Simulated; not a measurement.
# CuLi5Sn4, a composed functional: a self-consistent calculation at fixed positions

Program: an electronic-structure code (development build), plane waves with its own PAW datasets. The cell is a known structure type with other elements put in, then strained and with its atoms displaced. It was generated, and needn't be a real material.

## Input

Lengths are in Å, energies in eV and positions fractional. Keys for the starting density, mixing and convergence are left out.

```yaml
crystal:
  lattice:
    - [4.799932, 0.049426, -0.048941]
    - [-2.357161, 4.04613, 0.084468]
    - [-2.495563, 1.487758, 10.352843]
  atoms:
    - { symbol: Cu, position: [0.480544, 0.440505, 0.472913] }
    - { symbol: Li, position: [0.491168, 0.408166, 0.731604] }
    - { symbol: Li, position: [0.8129, 0.948438, 0.794694] }
    - { symbol: Sn, position: [0.734107, 0.237175, 0.268603] }
    - { symbol: Sn, position: [0.659721, 0.320934, 0.048073] }
    - { symbol: Li, position: [0.874352, 0.136921, 0.55824] }
    - { symbol: Sn, position: [0.216079, 0.835801, 0.662497] }
    - { symbol: Li, position: [0.99113, 0.891094, 0.17432] }
    - { symbol: Sn, position: [0.309209, 0.720198, 0.932499] }
    - { symbol: Li, position: [0.173283, 0.910648, 0.376699] }
kpoints:
  mp_grid: { grid: [4, 5, 2], shift: [0.0, 0.0, 0.5] }
magnetization:
  spin_polarized: false
scf:
  occupations: { method: fermi_dirac }
  lower_state_search: "off"
hamiltonian:
  pseudopotentials: { kind: paw }
  xc: { exchange: r2scan, correlation: pbesol }
basis:
  ecutwfc: 500
```

## Result

- Free energy: -31853.0909 eV per cell, -3185.3091 eV per atom (its zero depends on the PAW datasets)
- Energy extrapolated to zero smearing: -31853.0466 eV per cell
- Valence electrons: 90
- k-points at the start of the run: 20
- Spin: not polarised

Electrons near each atom are the smooth valence density's integral over a sphere (radii in Å: Cu 1.40, Li 1.40, Sn 1.40). The spheres may overlap, only waves up to 11 Å⁻¹ are summed, and the values aren't ionic charges.

| Atom | Electrons |
|---|---|
| Cu 1 | 18.15 |
| Li 2 | 2.76 |
| Li 3 | 2.71 |
| Sn 4 | 12.57 |
| Sn 5 | 12.54 |
| Li 6 | 2.70 |
| Sn 7 | 12.40 |
| Li 8 | 2.69 |
| Sn 9 | 12.29 |
| Li 10 | 2.73 |

Long-wave Fourier components of the smooth valence density, as its integral over the cell times exp(-iG·r), in electrons:

| h k l | d, Å | Re | Im |
|---|---|---|---|
| 0 0 1 | 10.303 | -4.99 | -1.48 |
| 0 0 2 | 5.152 | 12.8 | -0.20 |
| 1 0 0 | 4.133 | -21.0 | -1.16 |
| 1 -1 -1 | 4.078 | -18.7 | 2.97 |
| 1 0 -1 | 4.031 | -15.4 | 3.81 |
| 0 1 0 | 4.018 | -10.3 | -6.15 |
| 0 1 1 | 3.964 | -16.9 | 9.15 |
| 1 -1 0 | 3.926 | -10.7 | -14.9 |
| 1 -1 -2 | 3.670 | 24.9 | -6.83 |
| 1 0 1 | 3.667 | 25.6 | 7.97 |
| 0 1 -1 | 3.556 | 25.7 | 0.06 |
| 1 0 -2 | 3.463 | -22.6 | 1.22 |
| 0 1 2 | 3.447 | -22.7 | -9.12 |
| 0 0 3 | 3.434 | 5.00 | 0.92 |

This state isn't known to be the ground state.
